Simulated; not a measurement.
# Ag3SiO3, r2SCAN: a self-consistent calculation at fixed positions

Program: an electronic-structure code (development build), plane waves with its own PAW datasets. The cell is a known structure type with other elements put in, then strained and with its atoms displaced. It was generated, and needn't be a real material.

## Input

Lengths are in Å, energies in eV and positions fractional. Keys for the starting density, mixing and convergence are left out.

```yaml
crystal:
  lattice:
    - [5.18653, 2.888322, 1.196082]
    - [-5.098667, 2.808894, 1.012088]
    - [-0.024855, -5.816578, 1.405943]
  atoms:
    - { symbol: Ag, position: [0.496789, 0.49726, 0.997192] }
    - { symbol: Ag, position: [0.010676, 0.513483, 0.503776] }
    - { symbol: Ag, position: [0.500644, 0.99562, 0.498609] }
    - { symbol: Si, position: [0.998405, 0.995169, 0.998071] }
    - { symbol: O, position: [0.861489, 0.140458, 0.996016] }
    - { symbol: O, position: [0.990767, 0.852913, 0.132164] }
    - { symbol: O, position: [0.133774, 0.996068, 0.854379] }
kpoints:
  mp_grid: { grid: [5, 6, 5], shift: [0.0, 0.5, 0.0] }
magnetization:
  spin_polarized: false
scf:
  occupations: { method: fermi_dirac }
  lower_state_search: "off"
hamiltonian:
  pseudopotentials: { kind: paw }
  xc: r2scan
basis:
  ecutwfc: 500
```

## Result

- Free energy: -25152.4556 eV per cell, -3593.2079 eV per atom (its zero depends on the PAW datasets)
- Energy extrapolated to zero smearing: -25152.4398 eV per cell
- Valence electrons: 79
- k-points at the start of the run: 75
- Spin: not polarised

Electrons near each atom are the smooth valence density's integral over a sphere (radii in Å: Ag 1.40, Si 1.40, O 0.95). The spheres may overlap, only waves up to 11 Å⁻¹ are summed, and the values aren't ionic charges.

| Atom | Electrons |
|---|---|
| Ag 1 | 18.05 |
| Ag 2 | 17.95 |
| Ag 3 | 17.91 |
| Si 4 | 9.59 |
| O 5 | 5.95 |
| O 6 | 6.03 |
| O 7 | 6.02 |

Long-wave Fourier components of the smooth valence density, as its integral over the cell times exp(-iG·r), in electrons:

| h k l | d, Å | Re | Im |
|---|---|---|---|
| 1 -1 0 | 5.140 | -7.79 | -2.68 |
| 1 0 -1 | 5.067 | -7.78 | 3.36 |
| 0 1 -1 | 4.992 | -8.08 | -4.36 |
| 0 0 1 | 3.412 | -1.21 | 0.84 |
| 1 0 0 | 3.338 | -1.10 | -0.73 |
| 0 1 0 | 3.261 | -1.37 | 1.56 |
| 2 -1 -1 | 2.969 | -14.9 | 0.33 |
| 1 -2 1 | 2.923 | -14.9 | -1.73 |
| 1 1 -2 | 2.883 | -14.8 | 0.99 |
| 1 -1 1 | 2.879 | 40.7 | 0.04 |
| 1 -1 -1 | 2.808 | 39.8 | -0.32 |
| 1 1 -1 | 2.681 | 38.1 | -1.26 |
| 2 -2 0 | 2.570 | 28.9 | -9.73 |
| 2 0 -2 | 2.534 | 28.5 | 8.16 |

This state isn't known to be the ground state.
